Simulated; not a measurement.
# Cs2FeO6Na, PBE: a self-consistent calculation at fixed positions

Program: an electronic-structure code (development build), plane waves with its own PAW datasets. The cell is a known structure type with other elements put in, at an estimated volume. It was generated, and needn't be a real material.

## Input

Lengths are in Å, energies in eV and positions fractional. Keys for the starting density, mixing and convergence are left out.

```yaml
crystal:
  lattice:
    - [0.0, 4.364906, 4.364906]
    - [4.364906, 0.0, 4.364906]
    - [4.364906, 4.364906, 0.0]
  atoms:
    - { symbol: Cs, position: [0.75, 0.75, 0.75] }
    - { symbol: Cs, position: [0.25, 0.25, 0.25] }
    - { symbol: Fe, position: [0.0, 0.0, 0.0] }
    - { symbol: O, position: [0.7696, 0.7696, 0.2304] }
    - { symbol: O, position: [0.2304, 0.2304, 0.7696] }
    - { symbol: O, position: [0.2304, 0.7696, 0.7696] }
    - { symbol: O, position: [0.7696, 0.2304, 0.2304] }
    - { symbol: O, position: [0.7696, 0.2304, 0.7696] }
    - { symbol: O, position: [0.2304, 0.7696, 0.2304] }
    - { symbol: Na, position: [0.5, 0.5, 0.5] }
kpoints:
  mp_grid: { grid: [4, 4, 4], shift: [0.0, 0.0, 0.0] }
magnetization:
  spin_polarized: false
scf:
  occupations: { method: methfessel_paxton, width: 0.017 }
  lower_state_search: "off"
hamiltonian:
  pseudopotentials: { kind: paw }
  xc: pbe
basis:
  ecutwfc: 420
```

## Result

- Free energy: -20703.2760 eV per cell, -2070.3276 eV per atom (its zero depends on the PAW datasets)
- Energy extrapolated to zero smearing: -20703.2749 eV per cell
- Valence electrons: 79
- k-points at the start of the run: 8
- Spin: not polarised

Electrons near each atom are the smooth valence density's integral over a sphere (radii in Å: Cs 1.40, Fe 1.40, O 0.95, Na 1.40). The spheres may overlap, only waves up to 11 Å⁻¹ are summed, and the values aren't ionic charges.

| Atom | Electrons |
|---|---|
| Cs 1 | 6.69 |
| Cs 2 | 6.69 |
| Fe 3 | 15.94 |
| O 4 | 5.38 |
| O 5 | 5.38 |
| O 6 | 5.38 |
| O 7 | 5.38 |
| O 8 | 5.38 |
| O 9 | 5.38 |
| Na 10 | 8.42 |

Long-wave Fourier components of the smooth valence density, as its integral over the cell times exp(-iG·r), in electrons:

| h k l | d, Å | Re | Im |
|---|---|---|---|
| 1 1 1 | 5.040 | 9.91 | 0.00 |
| 0 0 1 | 5.040 | 9.91 | 0.00 |
| 0 1 0 | 5.040 | 9.91 | 0.00 |
| 1 0 0 | 5.040 | 9.91 | 0.00 |
| 0 1 1 | 4.365 | 21.1 | 0.00 |
| 1 0 1 | 4.365 | 21.1 | 0.00 |
| 1 1 0 | 4.365 | 21.1 | 0.00 |
| 1 1 2 | 3.087 | 15.9 | 0.00 |
| 1 -1 0 | 3.087 | 15.9 | 0.00 |
| 0 1 -1 | 3.087 | 15.9 | 0.00 |
| 1 0 -1 | 3.087 | 15.9 | 0.00 |
| 1 2 1 | 3.087 | 15.9 | 0.00 |
| 2 1 1 | 3.087 | 15.9 | 0.00 |
| 0 1 2 | 2.632 | 3.09 | 0.00 |

This state isn't known to be the ground state.
